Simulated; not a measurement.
# Y2LaRb, PBEsol: a self-consistent calculation at fixed positions

Program: an electronic-structure code (development build), plane waves with its own PAW datasets. The cell is a known structure type with other elements put in, at an estimated volume. It was generated, and needn't be a real material.

## Input

Lengths are in Å, energies in eV and positions fractional. Keys for the starting density, mixing and convergence are left out.

```yaml
crystal:
  lattice:
    - [4.480516, 0.0, 0.0]
    - [-2.240258, 3.880242, 0.0]
    - [0.0, -2.586825, 7.991108]
  atoms:
    - { symbol: "Y", position: [0.2351, 0.4702, 0.7053] }
    - { symbol: "Y", position: [0.7649, 0.5298, 0.2947] }
    - { symbol: La, position: [0.5, 0.0, 0.5] }
    - { symbol: Rb, position: [0.0, 0.0, 0.0] }
kpoints:
  mp_grid: { grid: [5, 5, 3], shift: [0.0, 0.0, 0.5] }
magnetization:
  spin_polarized: false
scf:
  occupations: { method: fermi_dirac, width: 0.0155 }
  lower_state_search: "off"
hamiltonian:
  pseudopotentials: { kind: paw }
  xc: pbesol
basis:
  ecutwfc: 420
```

## Result

- Free energy: -16964.7035 eV per cell, -4241.1759 eV per atom (its zero depends on the PAW datasets)
- Energy extrapolated to zero smearing: -16964.7015 eV per cell
- Valence electrons: 42
- k-points at the start of the run: 24
- Spin: not polarised

Electrons near each atom are the smooth valence density's integral over a sphere (radii in Å: Y 1.40, La 1.40, Rb 1.40). The spheres may overlap, only waves up to 11 Å⁻¹ are summed, and the values aren't ionic charges.

| Atom | Electrons |
|---|---|
| Y 1 | 8.97 |
| Y 2 | 8.97 |
| La 3 | 8.54 |
| Rb 4 | 7.52 |

Long-wave Fourier components of the smooth valence density, as its integral over the cell times exp(-iG·r), in electrons:

| h k l | d, Å | Re | Im |
|---|---|---|---|
| 0 0 1 | 7.991 | -7.01 | 0.00 |
| 0 0 2 | 3.996 | -0.08 | 0.00 |
| 0 1 -1 | 3.830 | 0.92 | 0.00 |
| 1 0 0 | 3.830 | 0.92 | 0.00 |
| 1 -1 0 | 3.830 | 0.92 | 0.00 |
| 0 1 0 | 3.692 | -1.97 | 0.00 |
| 1 0 -1 | 3.692 | -1.96 | 0.00 |
| 1 -1 1 | 3.692 | -1.96 | 0.00 |
| 0 1 -2 | 3.257 | 19.4 | 0.00 |
| 1 0 1 | 3.257 | 19.4 | 0.00 |
| 1 -1 -1 | 3.257 | 19.4 | 0.00 |
| 0 1 1 | 3.016 | 5.02 | 0.00 |
| 1 0 -2 | 3.016 | 5.01 | 0.00 |
| 1 -1 2 | 3.016 | 5.01 | 0.00 |

This state isn't known to be the ground state.
